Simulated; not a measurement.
# Lu2Na2S4, a composed functional: a self-consistent calculation at fixed positions

Program: an electronic-structure code (development build), plane waves with its own PAW datasets. The cell is strained, with displaced atoms. It was generated, and needn't be a real material.

## Input

Lengths are in Å, energies in eV and positions fractional. Keys for the starting density, mixing and convergence are left out.

```yaml
crystal:
  lattice:
    - [5.758916, 3.439464, -0.060309]
    - [-1.847256, 3.314094, 0.01258]
    - [-0.098167, -2.241367, 6.451691]
  atoms:
    - { symbol: Lu, position: [0.247586, 0.764209, 0.507615] }
    - { symbol: Lu, position: [0.726407, 0.335854, 0.491184] }
    - { symbol: Na, position: [0.003826, 0.970381, 0.981977] }
    - { symbol: Na, position: [0.521363, 0.511269, 0.001018] }
    - { symbol: S, position: [0.13576, 0.316363, 0.722504] }
    - { symbol: S, position: [0.604581, 0.913609, 0.726471] }
    - { symbol: S, position: [0.386986, 0.125395, 0.292051] }
    - { symbol: S, position: [0.860275, 0.63435, 0.292315] }
kpoints:
  mp_grid: { grid: [3, 5, 3], shift: [0.5, 0.0, 0.5] }
magnetization:
  spin_polarized: false
scf:
  occupations: { method: fermi_dirac }
  lower_state_search: "off"
hamiltonian:
  pseudopotentials: { kind: paw }
  xc: { exchange: pbe, correlation: pbe }
basis:
  ecutwfc: 420
```

## Result

- Free energy: -36059.1153 eV per cell, -4507.3894 eV per atom (its zero depends on the PAW datasets)
- Energy extrapolated to zero smearing: -36059.1153 eV per cell
- Valence electrons: 92
- k-points at the start of the run: 23
- Spin: not polarised

Electrons near each atom are the smooth valence density's integral over a sphere (radii in Å: Lu 1.40, Na 1.40, S 1.32). The spheres may overlap, only waves up to 11 Å⁻¹ are summed, and the values aren't ionic charges.

| Atom | Electrons |
|---|---|
| Lu 1 | 23.07 |
| Lu 2 | 23.15 |
| Na 3 | 8.27 |
| Na 4 | 8.35 |
| S 5 | 5.51 |
| S 6 | 5.51 |
| S 7 | 5.54 |
| S 8 | 5.56 |

Long-wave Fourier components of the smooth valence density, as its integral over the cell times exp(-iG·r), in electrons:

| h k l | d, Å | Re | Im |
|---|---|---|---|
| 1 0 0 | 6.585 | -4.27 | 0.54 |
| 0 0 1 | 6.447 | -33.0 | 0.96 |
| 1 0 -1 | 5.113 | -0.42 | 0.09 |
| 1 0 1 | 4.226 | 5.98 | 2.06 |
| 0 1 0 | 3.645 | -6.41 | 3.13 |
| 0 1 -1 | 3.631 | 8.11 | -3.49 |
| 1 1 -1 | 3.297 | -18.8 | 7.34 |
| 2 0 0 | 3.293 | -21.6 | -7.97 |
| 0 0 2 | 3.224 | 38.2 | 2.90 |
| 1 -1 0 | 3.222 | -17.6 | -15.6 |
| 2 0 -1 | 3.185 | 36.8 | 1.69 |
| 1 1 0 | 3.158 | 35.7 | -8.81 |
| 1 0 -2 | 3.138 | 2.26 | -0.56 |
| 1 -1 1 | 3.075 | 33.0 | 12.3 |

This state isn't known to be the ground state.
